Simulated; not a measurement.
# Cl4Mg2, a composed functional: a self-consistent calculation at fixed positions

Program: an electronic-structure code (development build), plane waves with its own PAW datasets. The cell is strained, with displaced atoms. It was generated, and needn't be a real material.

## Input

Lengths are in Å, energies in eV and positions fractional. Keys for the starting density, mixing and convergence are left out.

```yaml
crystal:
  lattice:
    - [5.206302, 2.975303, 0.018248]
    - [-1.769064, 3.033553, -0.05542]
    - [1.795509, 0.922084, 5.736984]
  atoms:
    - { symbol: Cl, position: [0.227904, 0.486275, 0.812561] }
    - { symbol: Cl, position: [0.725846, 0.004742, 0.821764] }
    - { symbol: Cl, position: [0.269526, 0.005552, 0.181721] }
    - { symbol: Cl, position: [0.772338, 0.501009, 0.176163] }
    - { symbol: Mg, position: [0.000641, 0.000988, 0.003472] }
    - { symbol: Mg, position: [0.500056, 0.492439, 0.002849] }
kpoints:
  mp_grid: { grid: [3, 5, 3], shift: [0.0, 0.0, 0.5] }
magnetization:
  spin_polarized: false
scf:
  occupations: { method: fermi_dirac }
  lower_state_search: "off"
hamiltonian:
  pseudopotentials: { kind: paw }
  xc: { exchange: r2scan, correlation: pbe }
basis:
  ecutwfc: 500
```

## Result

- Free energy: -8197.6241 eV per cell, -1366.2707 eV per atom (its zero depends on the PAW datasets)
- Energy extrapolated to zero smearing: -8197.6241 eV per cell
- Valence electrons: 48
- k-points at the start of the run: 23
- Spin: not polarised

Electrons near each atom are the smooth valence density's integral over a sphere (radii in Å: Cl 1.28, Mg 1.40). The spheres may overlap, only waves up to 11 Å⁻¹ are summed, and the values aren't ionic charges.

| Atom | Electrons |
|---|---|
| Cl 1 | 6.48 |
| Cl 2 | 6.51 |
| Cl 3 | 6.51 |
| Cl 4 | 6.52 |
| Mg 5 | 9.91 |
| Mg 6 | 9.91 |

Long-wave Fourier components of the smooth valence density, as its integral over the cell times exp(-iG·r), in electrons:

| h k l | d, Å | Re | Im |
|---|---|---|---|
| 0 0 1 | 5.729 | 27.2 | -0.21 |
| 1 0 0 | 5.651 | 0.03 | -0.05 |
| 1 0 1 | 4.931 | 0.04 | 0.26 |
| 0 1 0 | 3.510 | 0.02 | -1.04 |
| 1 0 -1 | 3.483 | -0.04 | 0.44 |
| 0 1 -1 | 3.036 | -0.20 | -0.46 |
| 1 0 2 | 2.990 | -0.15 | 0.28 |
| 1 1 0 | 2.985 | 11.8 | 0.22 |
| 1 -1 0 | 2.979 | 12.5 | -0.35 |
| 2 0 1 | 2.956 | 11.8 | -0.40 |
| 0 1 1 | 2.952 | 0.36 | -0.74 |
| 1 -1 1 | 2.894 | 1.03 | -0.81 |
| 0 0 2 | 2.864 | 5.68 | -0.77 |
| 1 1 1 | 2.826 | 1.22 | -0.31 |

This state isn't known to be the ground state.
